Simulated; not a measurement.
# SnRb2I6, a composed functional: a self-consistent calculation at fixed positions

Program: an electronic-structure code (development build), plane waves with its own PAW datasets. The cell is strained, with displaced atoms. It was generated, and needn't be a real material.

## Input

Lengths are in Å, energies in eV and positions fractional. Keys for the starting density, mixing and convergence are left out.

```yaml
crystal:
  lattice:
    - [-0.045991, 5.827028, 5.812746]
    - [5.660187, 0.040013, 5.726741]
    - [5.693687, 5.774523, 0.006514]
  atoms:
    - { symbol: Sn, position: [0.994229, 0.982311, 0.020131] }
    - { symbol: Rb, position: [0.219621, 0.260258, 0.235696] }
    - { symbol: Rb, position: [0.732038, 0.729, 0.776681] }
    - { symbol: I, position: [0.759964, 0.248817, 0.23114] }
    - { symbol: I, position: [0.255632, 0.74509, 0.227699] }
    - { symbol: I, position: [0.252571, 0.750342, 0.747542] }
    - { symbol: I, position: [0.770451, 0.238127, 0.748842] }
    - { symbol: I, position: [0.25703, 0.229899, 0.759294] }
    - { symbol: I, position: [0.754613, 0.74485, 0.269378] }
kpoints:
  mp_grid: { grid: [3, 3, 3], shift: [0.5, 0.0, 0.0] }
magnetization:
  spin_polarized: false
scf:
  occupations: { method: gaussian, width: 0.035 }
  lower_state_search: "off"
hamiltonian:
  pseudopotentials: { kind: paw }
  xc: { exchange: r2scan, correlation: pbesol }
basis:
  ecutwfc: 500
```

## Result

- Free energy: -57853.0180 eV per cell, -6428.1131 eV per atom (its zero depends on the PAW datasets)
- Energy extrapolated to zero smearing: -57853.0180 eV per cell
- Valence electrons: 134
- k-points at the start of the run: 14
- Spin: not polarised

Electrons near each atom are the smooth valence density's integral over a sphere (radii in Å: Sn 1.40, Rb 1.40, I 1.40). The spheres may overlap, only waves up to 11 Å⁻¹ are summed, and the values aren't ionic charges.

| Atom | Electrons |
|---|---|
| Sn 1 | 12.14 |
| Rb 2 | 7.45 |
| Rb 3 | 7.45 |
| I 4 | 15.15 |
| I 5 | 15.16 |
| I 6 | 15.12 |
| I 7 | 15.13 |
| I 8 | 15.12 |
| I 9 | 15.14 |

Long-wave Fourier components of the smooth valence density, as the integral over the cell of the density times exp(-iG·r), in electrons:

| h k l | d, Å | Re | Im |
|---|---|---|---|
| 1 0 0 | 6.709 | 14.6 | 0.29 |
| 1 1 1 | 6.637 | 17.0 | 0.14 |
| 0 0 1 | 6.629 | 16.5 | -1.10 |
| 0 1 0 | 6.577 | 12.8 | 1.36 |
| 1 0 1 | 5.780 | 27.0 | -5.23 |
| 1 1 0 | 5.766 | 26.9 | -4.00 |
| 0 1 1 | 5.699 | 26.5 | 1.22 |
| 2 1 1 | 4.115 | -4.34 | 6.75 |
| 1 0 -1 | 4.082 | -4.60 | 1.22 |
| 1 -1 0 | 4.062 | -4.27 | 2.12 |
| 1 1 2 | 4.054 | -4.13 | -8.62 |
| 0 1 -1 | 4.050 | -4.37 | -2.17 |
| 1 2 1 | 4.026 | -4.39 | 4.11 |
| 2 1 0 | 3.503 | 11.0 | 1.44 |

This state isn't known to be the ground state.
